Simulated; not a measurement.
# Se3TeYb2Na2, PBE +U: a self-consistent calculation at fixed positions

Program: an electronic-structure code (development build), plane waves with its own PAW datasets. The cell is a crystal's, with a point defect. It was generated, and needn't be a real material.

## Input

Lengths are in Å, energies in eV and positions fractional. Keys for the starting density, mixing and convergence are left out.

```yaml
crystal:
  lattice:
    - [5.88559, 3.54576, -0.166169]
    - [-1.91858, 3.470791, 0.025295]
    - [1.798637, 1.137483, 6.787988]
  atoms:
    - { symbol: Se, position: [0.302257, 0.52705, 0.756287], spin: 0.0 }
    - { symbol: Se, position: [0.718225, 0.970748, 0.801284], spin: 0.0 }
    - { symbol: Se, position: [0.240357, 0.021423, 0.24551], spin: 0.0 }
    - { symbol: Te, position: [0.779895, 0.527088, 0.21561], spin: 0.0 }
    - { symbol: Yb, position: [0.004854, 0.010895, 0.973949], spin: 0.7 }
    - { symbol: Yb, position: [0.507197, 0.48941, 0.99561], spin: -0.7 }
    - { symbol: Na, position: [0.012295, 0.484127, 0.518329], spin: 0.0 }
    - { symbol: Na, position: [0.459206, 0.988501, 0.519571], spin: 0.0 }
  symmetry: { detect: false, time_reversal: true }
kpoints:
  mp_grid: { grid: [3, 5, 3], shift: [0.5, 0.5, 0.5] }
magnetization:
  spin_polarized: true
scf:
  occupations: { method: fermi_dirac }
hamiltonian:
  pseudopotentials: { kind: paw }
  xc: pbe
  hubbard:
    projectors: all-electron-ortho-atomic
    sites: [{ species: Yb, l: f, u_eff: 6.05 }]
total_charge: 1
basis:
  ecutwfc: 420
```

## Result

- Free energy: -53966.3401 eV per cell, -6745.7925 eV per atom (its zero depends on the PAW datasets)
- Energy extrapolated to zero smearing: -53966.2738 eV per cell
- Valence electrons: 129
- k-points at the start of the run: 23
- Spin: collinear
- Total spin moment of the cell: about -0.1 μB

Electrons near each atom are the smooth valence density's integral over a sphere (radii in Å: Se 1.40, Te 1.40, Yb 1.40, Na 1.40). The spheres may overlap, only waves up to 11 Å⁻¹ are summed, and the values aren't ionic charges. The spin moments are the program's own, from other spheres that don't overlap.

| Atom | Electrons | Spin moment, μB |
|---|---|---|
| Se 1 | 15.18 | 0.00 |
| Se 2 | 15.22 | 0.01 |
| Se 3 | 14.99 | 0.00 |
| Te 4 | 14.27 | 0.01 |
| Yb 5 | 22.01 | 0.79 |
| Yb 6 | 22.12 | -0.88 |
| Na 7 | 8.27 | 0.00 |
| Na 8 | 8.41 | 0.00 |

Long-wave Fourier components of the smooth valence density, as its integral over the cell times exp(-iG·r), in electrons:

| h k l | d, Å | Re | Im |
|---|---|---|---|
| 0 0 1 | 6.837 | 35.6 | 6.18 |
| 1 0 0 | 6.603 | -3.89 | -2.72 |
| 1 0 1 | 5.579 | -1.61 | 1.47 |
| 1 0 -1 | 4.206 | 0.01 | 15.6 |
| 0 1 0 | 3.963 | 1.18 | 2.02 |
| 0 1 1 | 3.450 | -2.58 | -0.89 |
| 1 0 2 | 3.448 | -0.28 | 4.52 |
| 1 1 0 | 3.446 | 18.0 | -3.97 |
| 0 0 2 | 3.418 | 5.15 | 6.30 |
| 0 1 -1 | 3.408 | 4.79 | -1.20 |
| 2 0 1 | 3.357 | 14.6 | 0.97 |
| 1 -1 0 | 3.351 | 24.6 | 0.16 |
| 2 0 0 | 3.301 | 6.17 | 4.71 |
| 1 1 1 | 3.291 | 4.72 | 9.94 |

This state isn't known to be the ground state.
